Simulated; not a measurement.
# Sr4Cl2N2, PBE: a self-consistent calculation at fixed positions

Program: an electronic-structure code (development build), plane waves with its own PAW datasets. The cell is a crystal's, with a point defect. It was generated, and needn't be a real material.

## Input

Lengths are in Å, energies in eV and positions fractional. Keys for the starting density, mixing and convergence are left out.

```yaml
crystal:
  lattice:
    - [5.82435, 3.350846, 0.059083]
    - [-1.944701, 3.356477, -0.006896]
    - [0.062693, -2.216192, 7.166954]
  atoms:
    - { symbol: Sr, position: [0.105427, 0.33395, 0.674273] }
    - { symbol: Sr, position: [0.612378, 0.830248, 0.677805] }
    - { symbol: Sr, position: [0.383566, 0.173451, 0.32519] }
    - { symbol: Cl, position: [0.89717, 0.691221, 0.317853] }
    - { symbol: "N", position: [0.243515, 0.710972, 0.50629] }
    - { symbol: "N", position: [0.742504, 0.243416, 0.497513] }
    - { symbol: Sr, position: [0.006088, 0.005124, 0.996622] }
    - { symbol: Cl, position: [0.494857, 0.515935, 0.015547] }
kpoints:
  mp_grid: { grid: [3, 5, 3], shift: [0.5, 0.0, 0.5] }
magnetization:
  spin_polarized: false
scf:
  occupations: { method: fermi_dirac }
  lower_state_search: "off"
hamiltonian:
  pseudopotentials: { kind: paw }
  xc: pbe
basis:
  ecutwfc: 420
```

## Result

- Free energy: -17105.8513 eV per cell, -2138.2314 eV per atom (its zero depends on the PAW datasets)
- Energy extrapolated to zero smearing: -17105.7587 eV per cell
- Valence electrons: 64
- k-points at the start of the run: 23
- Spin: not polarised

Electrons near each atom are the smooth valence density's integral over a sphere (radii in Å: Sr 1.40, Cl 1.28, N 1.02). The spheres may overlap, only waves up to 11 Å⁻¹ are summed, and the values aren't ionic charges.

| Atom | Electrons |
|---|---|
| Sr 1 | 8.22 |
| Sr 2 | 8.18 |
| Sr 3 | 8.17 |
| Cl 4 | 6.13 |
| N 5 | 4.64 |
| N 6 | 4.55 |
| Sr 7 | 8.08 |
| Cl 8 | 6.19 |

Long-wave Fourier components of the smooth valence density, as the integral over the cell of the density times exp(-iG·r), in electrons:

| h k l | d, Å | Re | Im |
|---|---|---|---|
| 0 0 1 | 7.173 | -9.26 | 1.52 |
| 1 0 0 | 6.656 | 1.03 | -1.94 |
| 1 0 -1 | 5.252 | 3.49 | -1.15 |
| 1 0 1 | 4.576 | 0.81 | 1.81 |
| 0 1 -1 | 3.748 | 2.43 | 1.57 |
| 0 1 0 | 3.741 | 1.06 | -0.72 |
| 0 0 2 | 3.586 | 4.81 | -2.17 |
| 1 0 -2 | 3.355 | 0.62 | -0.27 |
| 2 0 0 | 3.328 | 5.43 | -1.84 |
| 1 -1 0 | 3.317 | 5.52 | 2.59 |
| 1 1 -1 | 3.312 | 2.57 | -0.67 |
| 1 -1 1 | 3.221 | -2.33 | -1.94 |
| 1 1 0 | 3.208 | -1.38 | 0.84 |
| 2 0 -1 | 3.191 | -1.92 | 1.25 |

This state isn't known to be the ground state.
